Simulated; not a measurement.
# O4Au2K2La4, PBE: a self-consistent calculation at fixed positions

Program: an electronic-structure code (development build), plane waves with its own PAW datasets. The cell is a known structure type with other elements put in, then strained and with its atoms displaced. It was generated, and needn't be a real material.

## Input

Lengths are in Å, energies in eV and positions fractional. Keys for the starting density, mixing and convergence are left out.

```yaml
crystal:
  lattice:
    - [10.96268, -0.045704, -0.035057]
    - [-0.024385, 5.799275, 0.029923]
    - [-0.013673, 0.021873, 4.254567]
  atoms:
    - { symbol: O, position: [0.151374, 0.737991, 0.944575] }
    - { symbol: O, position: [0.862307, 0.241324, 0.989904] }
    - { symbol: O, position: [0.660501, 0.749092, 0.495573] }
    - { symbol: O, position: [0.359112, 0.293055, 0.463967] }
    - { symbol: Au, position: [0.012511, 0.026655, 0.059258] }
    - { symbol: Au, position: [0.48038, 0.47983, 0.506625] }
    - { symbol: K, position: [0.016586, 0.506665, 0.485927] }
    - { symbol: K, position: [0.491594, 0.988991, 0.026525] }
    - { symbol: La, position: [0.283519, 0.430689, 0.028693] }
    - { symbol: La, position: [0.734034, 0.594679, 0.007197] }
    - { symbol: La, position: [0.763053, 0.09504, 0.531526] }
    - { symbol: La, position: [0.221689, 0.964226, 0.51935] }
kpoints:
  mp_grid: { grid: [2, 3, 4], shift: [0.0, 0.0, 0.0] }
magnetization:
  spin_polarized: false
scf:
  occupations: { method: fermi_dirac, width: 0.0102 }
  lower_state_search: "off"
hamiltonian:
  pseudopotentials: { kind: paw }
  xc: pbe
basis:
  ecutwfc: 420
```

## Result

- Free energy: -56647.0675 eV per cell, -4720.5890 eV per atom (its zero depends on the PAW datasets)
- Energy extrapolated to zero smearing: -56647.0652 eV per cell
- Valence electrons: 124
- k-points at the start of the run: 14
- Spin: not polarised

Electrons near each atom are the smooth valence density's integral over a sphere (radii in Å: O 0.95, Au 1.40, K 1.40, La 1.40). The spheres may overlap, only waves up to 11 Å⁻¹ are summed, and the values aren't ionic charges.

| Atom | Electrons |
|---|---|
| O 1 | 5.61 |
| O 2 | 5.62 |
| O 3 | 5.61 |
| O 4 | 5.96 |
| Au 5 | 17.86 |
| Au 6 | 18.42 |
| K 7 | 7.89 |
| K 8 | 7.90 |
| La 9 | 8.47 |
| La 10 | 8.27 |
| La 11 | 8.31 |
| La 12 | 8.31 |

Long-wave Fourier components of the smooth valence density, as its integral over the cell times exp(-iG·r), in electrons:

| h k l | d, Å | Re | Im |
|---|---|---|---|
| 1 0 0 | 10.962 | -0.04 | -4.62 |
| 0 1 0 | 5.799 | -1.17 | -5.42 |
| 2 0 0 | 5.481 | 10.3 | 1.39 |
| 1 -1 0 | 5.144 | 24.2 | 2.85 |
| 1 1 0 | 5.108 | 20.4 | 1.55 |
| 0 0 1 | 4.254 | -0.94 | -5.04 |
| 2 -1 0 | 4.000 | -21.8 | -2.44 |
| 1 0 -1 | 3.975 | 25.0 | 3.37 |
| 2 1 0 | 3.967 | 21.8 | -11.2 |
| 1 0 1 | 3.958 | 22.4 | -2.23 |
| 3 0 0 | 3.654 | 1.47 | -12.8 |
| 0 1 1 | 3.447 | 16.9 | -1.77 |
| 0 1 -1 | 3.413 | 22.3 | 4.50 |
| 2 0 -1 | 3.371 | -1.47 | 5.11 |

This state isn't known to be the ground state.
